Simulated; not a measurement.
# In2Cl6Br, PBE: a self-consistent calculation at fixed positions

Program: an electronic-structure code (development build), plane waves with its own PAW datasets. The cell is a crystal's, with a point defect. It was generated, and needn't be a real material.

## Input

Lengths are in Å, energies in eV and positions fractional. Keys for the starting density, mixing and convergence are left out.

```yaml
crystal:
  lattice:
    - [3.399234, 5.60319, -0.063631]
    - [3.36041, -5.580731, 0.173156]
    - [2.113032, 0.133985, -6.048435]
  atoms:
    - { symbol: In, position: [0.16052, 0.828624, 0.497562] }
    - { symbol: In, position: [0.827934, 0.168036, 0.499356] }
    - { symbol: Cl, position: [0.568659, 0.915339, 0.259543] }
    - { symbol: Cl, position: [0.06287, 0.413205, 0.740663] }
    - { symbol: Cl, position: [0.423525, 0.074291, 0.729022] }
    - { symbol: Cl, position: [0.928295, 0.576603, 0.263742] }
    - { symbol: Cl, position: [0.772714, 0.77189, 0.747233] }
    - { symbol: Cl, position: [0.21539, 0.224354, 0.247137] }
    - { symbol: Br, position: [0.634278, 0.616255, 0.13741] }
kpoints:
  mp_grid: { grid: [3, 3, 3], shift: [0.5, 0.0, 0.0] }
magnetization:
  spin_polarized: false
scf:
  occupations: { method: methfessel_paxton, width: 0.0598 }
  lower_state_search: "off"
hamiltonian:
  pseudopotentials: { kind: paw }
  xc: pbe
basis:
  ecutwfc: 420
```

## Result

- Free energy: -20458.8894 eV per cell, -2273.2099 eV per atom (its zero depends on the PAW datasets)
- Energy extrapolated to zero smearing: -20458.8883 eV per cell
- Valence electrons: 75
- k-points at the start of the run: 14
- Spin: not polarised

Electrons near each atom are the smooth valence density's integral over a sphere (radii in Å: In 1.40, Cl 1.28, Br 1.40). The spheres may overlap, only waves up to 11 Å⁻¹ are summed, and the values aren't ionic charges.

| Atom | Electrons |
|---|---|
| In 1 | 11.34 |
| In 2 | 11.34 |
| Cl 3 | 6.27 |
| Cl 4 | 6.19 |
| Cl 5 | 6.20 |
| Cl 6 | 6.27 |
| Cl 7 | 6.25 |
| Cl 8 | 6.21 |
| Br 9 | 6.25 |

Long-wave Fourier components of the smooth valence density, as its integral over the cell times exp(-iG·r), in electrons:

| h k l | d, Å | Re | Im |
|---|---|---|---|
| 0 0 1 | 6.078 | -20.2 | -4.41 |
| 1 -1 0 | 5.588 | -7.53 | -0.49 |
| 0 1 0 | 5.582 | 8.06 | 3.58 |
| 1 0 0 | 5.548 | 9.28 | 4.39 |
| 1 0 1 | 4.868 | -10.7 | 4.23 |
| 0 1 1 | 4.753 | -9.85 | 4.61 |
| 1 -1 1 | 4.203 | 13.3 | -3.01 |
| 1 -1 -1 | 4.030 | 13.1 | 3.44 |
| 0 1 -1 | 3.675 | -12.2 | -0.68 |
| 1 0 -1 | 3.606 | -10.8 | -0.24 |
| 1 1 1 | 3.298 | -19.4 | -3.18 |
| 1 -2 0 | 3.232 | -17.5 | -2.08 |
| 2 -1 0 | 3.212 | -16.3 | 1.75 |
| 1 1 0 | 3.209 | -6.62 | -3.62 |

This state isn't known to be the ground state.
